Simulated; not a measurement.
# Sr2CuO3, PBE: a self-consistent calculation at fixed positions

Program: an electronic-structure code (development build), plane waves with its own PAW datasets. The cell is strained, with displaced atoms. It was generated, and needn't be a real material.

## Input

Lengths are in Å, energies in eV and positions fractional. Keys for the starting density, mixing and convergence are left out.

```yaml
crystal:
  lattice:
    - [-0.018789, 0.003121, 3.462845]
    - [0.021102, -3.781283, -0.003503]
    - [6.286922, 1.854861, -1.763874]
  atoms:
    - { symbol: Sr, position: [0.338705, 0.857027, 0.703632] }
    - { symbol: Sr, position: [0.648988, 0.139899, 0.292584] }
    - { symbol: Cu, position: [0.999093, 0.500309, 0.004429] }
    - { symbol: O, position: [0.163629, 0.675808, 0.31161] }
    - { symbol: O, position: [0.834325, 0.334285, 0.693559] }
    - { symbol: O, position: [0.012113, 0.99568, 0.994196] }
kpoints:
  mp_grid: { grid: [5, 5, 3], shift: [0.5, 0.5, 0.0] }
magnetization:
  spin_polarized: true
  magnetic_field: 19.09
scf:
  occupations: { method: fermi_dirac, width: 0.1065 }
hamiltonian:
  pseudopotentials: { kind: paw }
  xc: pbe
basis:
  ecutwfc: 420
```

## Result

- Free energy: -15420.6780 eV per cell, -2570.1130 eV per atom (its zero depends on the PAW datasets)
- Energy extrapolated to zero smearing: -15420.6544 eV per cell
- Valence electrons: 57
- k-points at the start of the run: 38
- Spin: collinear, with every site's spin moment under 0.01 μB

Electrons near each atom are the smooth valence density's integral over a sphere (radii in Å: Sr 1.40, Cu 1.40, O 0.95). The spheres may overlap, only waves up to 11 Å⁻¹ are summed, and the values aren't ionic charges.

| Atom | Electrons |
|---|---|
| Sr 1 | 8.23 |
| Sr 2 | 8.22 |
| Cu 3 | 19.35 |
| O 4 | 5.67 |
| O 5 | 5.66 |
| O 6 | 5.73 |

Long-wave Fourier components of the smooth valence density, as its integral over the cell times exp(-iG·r), in electrons:

| h k l | d, Å | Re | Im |
|---|---|---|---|
| 0 0 1 | 6.287 | 14.7 | -0.25 |
| 0 1 0 | 3.632 | -8.11 | 0.40 |
| 0 1 -1 | 3.610 | -10.5 | -0.37 |
| 1 0 -1 | 3.348 | 19.1 | -0.07 |
| 1 0 0 | 3.329 | 18.9 | -0.48 |
| 0 0 2 | 3.144 | 3.97 | -0.47 |
| 0 1 1 | 2.823 | -9.02 | 0.11 |
| 0 1 -2 | 2.792 | -9.53 | -0.83 |
| 1 0 -2 | 2.684 | 17.2 | 0.02 |
| 1 0 1 | 2.655 | 17.1 | -0.01 |
| 1 -1 0 | 2.556 | -24.9 | -1.04 |
| 1 1 -1 | 2.551 | -24.8 | -0.97 |
| 1 -1 -1 | 2.381 | -4.78 | -0.80 |
| 1 1 -2 | 2.365 | -5.75 | -1.17 |

This state isn't known to be the ground state.
